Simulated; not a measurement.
# BeMg, PBE: a self-consistent calculation at fixed positions

Program: an electronic-structure code (development build), plane waves with its own PAW datasets. The cell is a known structure type with other elements put in, then strained and with its atoms displaced. It was generated, and needn't be a real material.

## Input

Lengths are in Å, energies in eV and positions fractional. Keys for the starting density, mixing and convergence are left out.

```yaml
crystal:
  lattice:
    - [-0.016206, 2.325846, 2.313658]
    - [2.31056, -0.004255, 2.301708]
    - [2.245714, 2.249049, 0.060591]
  atoms:
    - { symbol: Be, position: [0.036407, 0.002137, 0.999423] }
    - { symbol: Mg, position: [0.195153, 0.289269, 0.248926] }
kpoints:
  mp_grid: { grid: [7, 7, 7], shift: [0.5, 0.0, 0.0] }
magnetization:
  spin_polarized: false
scf:
  occupations: { method: fermi_dirac }
  lower_state_search: "off"
hamiltonian:
  pseudopotentials: { kind: paw }
  xc: pbe
basis:
  ecutwfc: 420
```

## Result

- Free energy: -2010.5297 eV per cell, -1005.2648 eV per atom (its zero depends on the PAW datasets)
- Energy extrapolated to zero smearing: -2010.5187 eV per cell
- Valence electrons: 12
- k-points at the start of the run: 172
- Spin: not polarised

Electrons near each atom are the smooth valence density's integral over a sphere (radii in Å: Be 1.31, Mg 1.40). The spheres may overlap, only waves up to 11 Å⁻¹ are summed, and the values aren't ionic charges.

| Atom | Electrons |
|---|---|
| Be 1 | 2.33 |
| Mg 2 | 9.81 |

Long-wave Fourier components of the smooth valence density, as its integral over the cell times exp(-iG·r), in electrons:

| h k l | d, Å | Re | Im |
|---|---|---|---|
| 1 0 0 | 2.677 | 2.67 | -6.41 |
| 0 1 0 | 2.659 | -1.23 | -6.46 |
| 1 1 1 | 2.653 | -0.31 | 6.52 |
| 0 0 1 | 2.560 | 0.38 | -6.51 |
| 1 0 1 | 2.288 | -5.64 | -2.14 |
| 0 1 1 | 2.285 | -5.83 | 1.47 |
| 1 1 0 | 2.276 | -5.98 | -0.64 |
| 1 -1 0 | 1.646 | 4.09 | 2.79 |
| 2 1 1 | 1.640 | 4.43 | 2.18 |
| 1 2 1 | 1.631 | 4.81 | -0.68 |
| 1 0 -1 | 1.595 | 4.52 | 1.61 |
| 1 1 2 | 1.588 | 4.73 | 0.56 |
| 0 1 -1 | 1.588 | 4.61 | -1.22 |
| 2 0 1 | 1.402 | -2.79 | 3.28 |

This state isn't known to be the ground state.
